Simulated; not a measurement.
# Cu3NbSe4, r2SCANh: a self-consistent calculation at fixed positions

Program: an electronic-structure code (development build), plane waves with its own PAW datasets. The cell is a known structure type with other elements put in, then strained and with its atoms displaced. It was generated, and needn't be a real material.

## Input

Lengths are in Å, energies in eV and positions fractional. Keys for the starting density, mixing and convergence are left out.

```yaml
crystal:
  lattice:
    - [5.807813, 0.046472, 0.053093]
    - [0.046472, 5.70937, -0.044103]
    - [0.053093, -0.044103, 5.722645]
  atoms:
    - { symbol: Cu, position: [0.497321, 0.026331, 0.019149] }
    - { symbol: Cu, position: [0.016484, 0.504434, 0.996977] }
    - { symbol: Cu, position: [0.994051, 0.016464, 0.489241] }
    - { symbol: Nb, position: [0.023524, 0.030435, 0.983716] }
    - { symbol: Se, position: [0.306416, 0.278106, 0.231775] }
    - { symbol: Se, position: [0.263364, 0.75021, 0.737667] }
    - { symbol: Se, position: [0.791829, 0.777163, 0.23304] }
    - { symbol: Se, position: [0.762811, 0.224919, 0.73921] }
kpoints:
  mp_grid: { grid: [2, 2, 2], shift: [0, 0, 0] }
magnetization:
  spin_polarized: false
scf:
  occupations: { method: fermi_dirac }
hamiltonian:
  pseudopotentials: { kind: paw }
  xc: r2scanh
basis:
  ecutwfc: 500
```

## Result

The hybrid ran on the mesh above. Its free energy and density were then corrected to a 3×3×3 mesh, by adding the change that an r2SCAN run showed between the two meshes.

- Free energy: -46369.6760 eV per cell, -5796.2095 eV per atom (its zero depends on the PAW datasets)
- Valence electrons: 134
- k-points at the start of the run: 8
- Spin: not polarised

Electrons near each atom are the smooth valence density's integral over a sphere (radii in Å: Cu 1.40, Nb 1.40, Se 1.40). The spheres may overlap, only waves up to 11 Å⁻¹ are summed, and the values aren't ionic charges.

| Atom | Electrons |
|---|---|
| Cu 1 | 18.77 |
| Cu 2 | 18.54 |
| Cu 3 | 18.66 |
| Nb 4 | 11.43 |
| Se 5 | 15.20 |
| Se 6 | 15.05 |
| Se 7 | 15.22 |
| Se 8 | 15.28 |

Long-wave Fourier components of the smooth valence density, as the integral over the cell of the density times exp(-iG·r), in electrons:

| h k l | d, Å | Re | Im |
|---|---|---|---|
| 1 0 0 | 5.806 | 26.5 | -2.67 |
| 0 0 1 | 5.721 | 28.9 | -1.77 |
| 0 1 0 | 5.708 | 29.6 | -5.99 |
| 1 0 1 | 4.114 | -7.16 | -0.68 |
| 1 1 0 | 4.104 | -4.83 | 12.3 |
| 0 1 -1 | 4.073 | -7.65 | -2.09 |
| 1 0 -1 | 4.038 | -8.20 | -6.91 |
| 1 -1 0 | 4.038 | -7.19 | 1.57 |
| 0 1 1 | 4.010 | -8.49 | -2.78 |
| 1 1 1 | 3.338 | -30.9 | 48.8 |
| 1 -1 1 | 3.337 | -40.5 | -48.4 |
| 1 1 -1 | 3.332 | -53.3 | -40.7 |
| 1 -1 -1 | 3.262 | -26.4 | 39.8 |
| 2 0 0 | 2.903 | 10.7 | 12.6 |

This state isn't known to be the ground state.
